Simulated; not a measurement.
# Tm2Cl2Sn4H4, r2SCAN +U: a self-consistent calculation at fixed positions

Program: an electronic-structure code (development build), plane waves with its own PAW datasets. The cell is a known structure type with other elements put in, then strained and with its atoms displaced. It was generated, and needn't be a real material.

## Input

Lengths are in Å, energies in eV and positions fractional. Keys for the starting density, mixing and convergence are left out.

```yaml
crystal:
  lattice:
    - [7.245234, 0.000608, -0.002707]
    - [0.00035, 4.18372, 0.003781]
    - [-2.089684, 0.006503, 7.369169]
  atoms:
    - { symbol: Tm, position: [0.288706, 0.241777, 0.114502] }
    - { symbol: Tm, position: [0.726114, 0.742163, 0.902225] }
    - { symbol: Cl, position: [0.238021, 0.759095, 0.413058] }
    - { symbol: Cl, position: [0.763655, 0.231179, 0.567821] }
    - { symbol: Sn, position: [0.11258, 0.734684, 0.916021] }
    - { symbol: Sn, position: [0.896887, 0.258618, 0.093919] }
    - { symbol: H, position: [0.121734, 0.736618, 0.753271] }
    - { symbol: H, position: [0.865061, 0.254857, 0.239021] }
    - { symbol: Sn, position: [0.53493, 0.727088, 0.168146] }
    - { symbol: Sn, position: [0.447605, 0.25719, 0.833871] }
    - { symbol: H, position: [0.658251, 0.747445, 0.297456] }
    - { symbol: H, position: [0.347795, 0.255246, 0.694638] }
kpoints:
  mp_grid: { grid: [3, 4, 3], shift: [0.0, 0.5, 0.5] }
magnetization:
  spin_polarized: false
scf:
  occupations: { method: fermi_dirac, width: 0.0148 }
hamiltonian:
  pseudopotentials: { kind: paw }
  xc: r2scan
  hubbard:
    projectors: all-electron-ortho-atomic
    sites: [{ species: Tm, l: f, u_eff: 6.37 }]
basis:
  ecutwfc: 500
```

## Result

- Free energy: -52201.4444 eV per cell, -4350.1204 eV per atom (its zero depends on the PAW datasets)
- Energy extrapolated to zero smearing: -52201.4429 eV per cell
- Valence electrons: 120
- k-points at the start of the run: 18
- Spin: not polarised

Electrons near each atom are the smooth valence density's integral over a sphere (radii in Å: Tm 1.40, Cl 1.28, Sn 1.40, H 0.66). The spheres may overlap, only waves up to 11 Å⁻¹ are summed, and the values aren't ionic charges.

| Atom | Electrons |
|---|---|
| Tm 1 | 21.33 |
| Tm 2 | 21.26 |
| Cl 3 | 6.15 |
| Cl 4 | 6.14 |
| Sn 5 | 13.00 |
| Sn 6 | 13.11 |
| H 7 | 0.99 |
| H 8 | 1.11 |
| Sn 9 | 13.10 |
| Sn 10 | 13.07 |
| H 11 | 1.21 |
| H 12 | 1.29 |

Eigenvalues of the Hubbard occupation matrices (for one spin):

- Tm 1 4f: 0.24 0.99 1.00 1.00 1.00 1.00 1.00
- Tm 2 4f: 0.26 0.99 1.00 1.00 1.00 1.00 1.00

Long-wave Fourier components of the smooth valence density, as its integral over the cell times exp(-iG·r), in electrons:

| h k l | d, Å | Re | Im |
|---|---|---|---|
| 0 0 1 | 7.368 | 55.3 | -3.17 |
| 1 0 0 | 6.970 | -11.4 | -1.44 |
| 1 0 -1 | 5.937 | 11.6 | -1.25 |
| 1 0 1 | 4.488 | -15.5 | 1.03 |
| 0 1 0 | 4.184 | -2.73 | -0.21 |
| 1 0 -2 | 3.702 | 25.6 | 2.82 |
| 0 0 2 | 3.684 | 10.0 | -0.84 |
| 0 1 1 | 3.641 | -13.7 | 1.06 |
| 0 1 -1 | 3.635 | 7.97 | 1.87 |
| 1 1 0 | 3.588 | -17.8 | -0.17 |
| 1 -1 0 | 3.586 | 19.0 | -2.36 |
| 2 0 -1 | 3.547 | -15.0 | 2.74 |
| 2 0 0 | 3.485 | -20.9 | 4.63 |
| 1 -1 -1 | 3.421 | 6.81 | -1.87 |

This state isn't known to be the ground state.
